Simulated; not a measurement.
# Mo2S4, PBE: a self-consistent calculation at fixed positions

Program: an electronic-structure code (development build), plane waves with its own PAW datasets. The cell is a known structure type with other elements put in, then strained and with its atoms displaced. It was generated, and needn't be a real material.

## Input

Lengths are in Å, energies in eV and positions fractional. Keys for the starting density, mixing and convergence are left out.

```yaml
crystal:
  lattice:
    - [1.575621, 2.866483, 0.027377]
    - [-1.571466, 2.864084, 0.021236]
    - [0.024137, 0.110326, 12.205489]
  atoms:
    - { symbol: Mo, position: [0.339016, 0.421031, 0.253126], spin: 2, spin_axis: [0.41971, 0.06603, 0.90525] }
    - { symbol: Mo, position: [0.705299, 0.743979, 0.742188], spin: 2, spin_axis: [0.40811, 0.67836, 0.61095] }
    - { symbol: S, position: [0.237493, 0.527392, 0.625682] }
    - { symbol: S, position: [0.654559, 0.747716, 0.128946] }
    - { symbol: S, position: [0.414328, 0.31949, 0.845559] }
    - { symbol: S, position: [0.695807, 0.660256, 0.372629] }
kpoints:
  mp_grid: { grid: [6, 6, 2], shift: [0.5, 0.0, 0.0] }
magnetization:
  noncollinear: true
  spin_orbit: false
scf:
  occupations: { method: gaussian, width: 0.0165 }
hamiltonian:
  pseudopotentials: { kind: paw }
  xc: pbe
basis:
  ecutwfc: 420
```

## Result

- Free energy: -13522.2152 eV per cell, -2253.7025 eV per atom (its zero depends on the PAW datasets)
- Energy extrapolated to zero smearing: -13522.2151 eV per cell
- Valence electrons: 52
- k-points at the start of the run: 36
- Spin: spinor wavefunctions
- Total spin moment of the cell: about (0.1, 0.1, 0.1) μB

Electrons near each atom are the smooth valence density's integral over a sphere (radii in Å: Mo 1.40, S 1.32). The spheres may overlap, only waves up to 11 Å⁻¹ are summed, and the values aren't ionic charges. The spin moments are the program's own, under a smooth weight round each atom that overlaps its neighbours', so an atom can show some of a neighbour's spin and they needn't add up to the total.

| Atom | Electrons | Spin moment (x, y, z), μB |
|---|---|---|
| Mo 1 | 13.02 | 0.00, 0.00, 0.00 |
| Mo 2 | 13.63 | 0.03, 0.04, 0.04 |
| S 3 | 5.77 | 0.00, 0.01, 0.01 |
| S 4 | 5.48 | 0.00, 0.00, 0.00 |
| S 5 | 5.95 | 0.01, 0.01, 0.01 |
| S 6 | 5.57 | 0.00, 0.00, 0.00 |

Long-wave Fourier components of the smooth valence density, as its integral over the cell times exp(-iG·r), in electrons:

| h k l | d, Å | Re | Im |
|---|---|---|---|
| 0 0 1 | 12.204 | -1.75 | 0.52 |
| 0 0 2 | 6.102 | -25.8 | -1.02 |
| 0 0 3 | 4.068 | 0.98 | -1.44 |
| 0 0 4 | 3.051 | 5.62 | -0.71 |
| 1 1 0 | 2.865 | -10.1 | 6.62 |
| 1 1 1 | 2.800 | 3.25 | -4.94 |
| 1 1 -1 | 2.778 | -3.76 | 4.92 |
| 1 0 0 | 2.760 | -9.52 | 1.40 |
| 0 1 0 | 2.757 | -10.9 | 6.20 |
| 1 0 1 | 2.699 | -8.56 | 2.20 |
| 0 1 1 | 2.692 | -4.04 | 2.90 |
| 0 1 -1 | 2.686 | 7.76 | -5.74 |
| 1 0 -1 | 2.685 | 5.89 | -1.22 |
| 1 1 2 | 2.611 | 6.12 | -4.51 |

This state isn't known to be the ground state.
